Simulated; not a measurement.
# W4Hf2, a composed functional: a self-consistent calculation at fixed positions

Program: an electronic-structure code (development build), plane waves with its own PAW datasets. The cell matches entry 1538107 of the Crystallography Open Database, at 0.974 times its volume per atom.

## Input

Lengths are in Å, energies in eV and positions fractional. Keys for the starting density, mixing and convergence are left out.

```yaml
crystal:
  lattice:
    - [0.0, 3.76587808, 3.76587808]
    - [3.76587808, 0.0, 3.76587808]
    - [3.76587808, 3.76587808, 0.0]
  atoms:
    - { symbol: W, position: [0.625, 0.625, 0.625] }
    - { symbol: W, position: [0.125, 0.625, 0.625] }
    - { symbol: W, position: [0.625, 0.625, 0.125] }
    - { symbol: W, position: [0.625, 0.125, 0.625] }
    - { symbol: Hf, position: [0.0, 0.0, 0.0] }
    - { symbol: Hf, position: [0.25, 0.25, 0.25] }
kpoints:
  mp_grid: { grid: [4, 4, 4], shift: [0.0, 0.0, 0.0] }
magnetization:
  spin_polarized: false
scf:
  occupations: { method: fermi_dirac }
hamiltonian:
  pseudopotentials: { kind: paw }
  xc: { exchange: b88, correlation: pbe }
basis:
  ecutwfc: 420
```

## Result

- Free energy: -73202.1737 eV per cell, -12200.3623 eV per atom (its zero depends on the PAW datasets)
- Energy extrapolated to zero smearing: -73202.1500 eV per cell
- Valence electrons: 108
- k-points at the start of the run: 8
- Spin: not polarised

Electrons near each atom are the smooth valence density's integral over a sphere (radii in Å: W 1.40, Hf 1.40). The spheres may overlap, only waves up to 11 Å⁻¹ are summed, and the values aren't ionic charges.

| Atom | Electrons |
|---|---|
| W 1 | 12.78 |
| W 2 | 12.78 |
| W 3 | 12.78 |
| W 4 | 12.78 |
| Hf 5 | 23.97 |
| Hf 6 | 23.97 |

Long-wave Fourier components of the smooth valence density, as its integral over the cell times exp(-iG·r), in electrons:

| h k l | d, Å | Re | Im |
|---|---|---|---|
| 0 1 0 | 4.348 | 6.71 | -6.71 |
| 1 0 0 | 4.348 | 6.71 | -6.71 |
| 1 1 1 | 4.348 | 6.71 | 6.71 |
| 0 0 1 | 4.348 | 6.71 | -6.71 |
| 1 1 2 | 2.663 | 31.9 | 0.00 |
| 1 2 1 | 2.663 | 31.9 | 0.00 |
| 1 -1 0 | 2.663 | 31.9 | 0.00 |
| 2 1 1 | 2.663 | 31.9 | 0.00 |
| 0 1 -1 | 2.663 | 31.9 | 0.00 |
| 1 0 -1 | 2.663 | 31.9 | 0.00 |
| 0 2 1 | 2.271 | 20.8 | 20.8 |
| 1 2 2 | 2.271 | 20.8 | -20.8 |
| 2 0 1 | 2.271 | 20.8 | 20.8 |
| 2 1 2 | 2.271 | 20.8 | -20.8 |

This state isn't known to be the ground state.
